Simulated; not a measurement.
# Al2H6Y2Sb2Ni2, r2SCAN: a self-consistent calculation at fixed positions

Program: an electronic-structure code (development build), plane waves with its own PAW datasets. The cell is a stack of two films. It was generated, and needn't be a real material.

## Input

Lengths are in Å, energies in eV and positions fractional. Keys for the starting density, mixing and convergence are left out.

```yaml
crystal:
  lattice:
    - [4.535377, -0.01036, -0.020484]
    - [2.1553, -3.874775, -0.01715]
    - [-0.052089, 0.022318, 11.358311]
  atoms:
    - { symbol: Al, position: [0.851476, 0.200033, 0.056669] }
    - { symbol: Al, position: [0.210621, 0.510344, 0.211627] }
    - { symbol: H, position: [0.635054, 0.981266, 0.016652] }
    - { symbol: H, position: [0.534993, 0.46725, 0.132599] }
    - { symbol: H, position: [0.434196, 0.088627, 0.247038] }
    - { symbol: H, position: [0.075251, 0.40329, 0.09263] }
    - { symbol: H, position: [0.888446, 0.572007, 0.271244] }
    - { symbol: H, position: [0.955799, 0.96744, 0.166667] }
    - { symbol: "Y", position: [0.02549, 0.475256, 0.569962] }
    - { symbol: "Y", position: [0.369991, 0.796876, 0.906699] }
    - { symbol: Sb, position: [0.36096, 0.831311, 0.421042] }
    - { symbol: Sb, position: [0.668419, 0.173603, 0.738771] }
    - { symbol: Ni, position: [0.696762, 0.159497, 0.498236] }
    - { symbol: Ni, position: [0.024873, 0.48753, 0.817791] }
kpoints:
  mp_grid: { grid: [5, 5, 2], shift: [0.5, 0.0, 0.0] }
magnetization:
  spin_polarized: false
scf:
  occupations: { method: methfessel_paxton, width: 0.0399 }
  lower_state_search: "off"
hamiltonian:
  pseudopotentials: { kind: paw }
  xc: r2scan
basis:
  ecutwfc: 500
```

## Result

- Free energy: -33584.8877 eV per cell, -2398.9206 eV per atom (its zero depends on the PAW datasets)
- Energy extrapolated to zero smearing: -33584.8875 eV per cell
- Valence electrons: 100
- k-points at the start of the run: 26
- Spin: not polarised

Electrons near each atom are the smooth valence density's integral over a sphere (radii in Å: Al 1.40, H 0.66, Y 1.40, Sb 1.40, Ni 1.38). The spheres may overlap, only waves up to 11 Å⁻¹ are summed, and the values aren't ionic charges.

| Atom | Electrons |
|---|---|
| Al 1 | 2.60 |
| Al 2 | 2.59 |
| H 3 | 0.70 |
| H 4 | 0.78 |
| H 5 | 0.66 |
| H 6 | 0.76 |
| H 7 | 0.73 |
| H 8 | 0.75 |
| Y 9 | 8.98 |
| Y 10 | 8.96 |
| Sb 11 | 13.14 |
| Sb 12 | 13.20 |
| Ni 13 | 17.67 |
| Ni 14 | 17.65 |

Long-wave Fourier components of the smooth valence density, as its integral over the cell times exp(-iG·r), in electrons:

| h k l | d, Å | Re | Im |
|---|---|---|---|
| 0 0 1 | 11.358 | -18.8 | 25.7 |
| 0 0 2 | 5.679 | 7.40 | 18.3 |
| 1 0 0 | 3.958 | 1.05 | 7.97 |
| 0 1 0 | 3.870 | -2.11 | -10.3 |
| 1 1 0 | 3.867 | -0.44 | 7.69 |
| 0 0 3 | 3.786 | -31.9 | -12.6 |
| 1 0 -1 | 3.745 | 15.9 | -21.7 |
| 1 0 1 | 3.731 | 0.44 | 0.38 |
| 1 1 -1 | 3.672 | -0.07 | 2.40 |
| 0 1 -1 | 3.667 | -22.1 | 21.4 |
| 0 1 1 | 3.659 | -0.53 | -2.41 |
| 1 1 1 | 3.650 | -20.1 | -17.1 |
| 1 0 -2 | 3.257 | -22.7 | 4.11 |
| 1 0 2 | 3.238 | 0.96 | -0.78 |

This state isn't known to be the ground state.
